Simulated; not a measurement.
# FeSc3C4, BLYP: a self-consistent calculation at fixed positions

Program: an electronic-structure code (development build), plane waves with its own PAW datasets. The cell is disordered. It was generated, and needn't be a real material.

## Input

Lengths are in Å, energies in eV and positions fractional. Keys for the starting density, mixing and convergence are left out.

```yaml
crystal:
  lattice:
    - [4.29335, 0.55882, 0.442884]
    - [0.593716, 5.478599, -0.257662]
    - [0.987239, 0.660261, 4.380778]
  atoms:
    - { symbol: Fe, position: [0.091512, 0.491977, 0.465436] }
    - { symbol: Sc, position: [0.132489, 0.975554, 0.942028] }
    - { symbol: Sc, position: [0.452422, 0.41915, 0.844956] }
    - { symbol: Sc, position: [0.607296, 0.709508, 0.237814] }
    - { symbol: C, position: [0.693727, 0.791287, 0.684765] }
    - { symbol: C, position: [0.764274, 0.259388, 0.287724] }
    - { symbol: C, position: [0.453955, 0.090869, 0.45443] }
    - { symbol: C, position: [0.817837, 0.074623, 0.610062] }
kpoints:
  mp_grid: { grid: [5, 4, 4], shift: [0.5, 0.0, 0.5] }
magnetization:
  spin_polarized: false
scf:
  occupations: { method: fermi_dirac }
  lower_state_search: "off"
hamiltonian:
  pseudopotentials: { kind: paw }
  xc: blyp
basis:
  ecutwfc: 420
```

## Result

- Free energy: -11914.9720 eV per cell, -1489.3715 eV per atom (its zero depends on the PAW datasets)
- Energy extrapolated to zero smearing: -11914.8792 eV per cell
- Valence electrons: 65
- k-points at the start of the run: 40
- Spin: not polarised

Electrons near each atom are the smooth valence density's integral over a sphere (radii in Å: Fe 1.40, Sc 1.40, C 1.06). The spheres may overlap, only waves up to 11 Å⁻¹ are summed, and the values aren't ionic charges.

| Atom | Electrons |
|---|---|
| Fe 1 | 15.72 |
| Sc 2 | 9.81 |
| Sc 3 | 9.78 |
| Sc 4 | 9.97 |
| C 5 | 3.76 |
| C 6 | 3.77 |
| C 7 | 3.69 |
| C 8 | 3.78 |

Long-wave Fourier components of the smooth valence density, as its integral over the cell times exp(-iG·r), in electrons:

| h k l | d, Å | Re | Im |
|---|---|---|---|
| 0 1 0 | 5.363 | -9.08 | 1.61 |
| 0 0 1 | 4.277 | -7.68 | -0.44 |
| 1 0 0 | 4.022 | 0.35 | -2.81 |
| 1 1 0 | 3.582 | -3.54 | 1.96 |
| 1 0 1 | 3.536 | -2.86 | -2.14 |
| 0 1 1 | 3.430 | 15.4 | 5.57 |
| 1 1 1 | 3.303 | 10.5 | -1.24 |
| 0 1 -1 | 3.264 | 6.08 | -1.55 |
| 1 -1 0 | 2.946 | 3.33 | 5.92 |
| 1 -1 1 | 2.693 | 20.7 | -4.36 |
| 0 2 0 | 2.682 | 12.3 | 2.39 |
| 1 0 -1 | 2.557 | -10.9 | -0.24 |
| 1 2 0 | 2.472 | 17.3 | -15.6 |
| 1 2 1 | 2.405 | -1.29 | -5.97 |

This state isn't known to be the ground state.
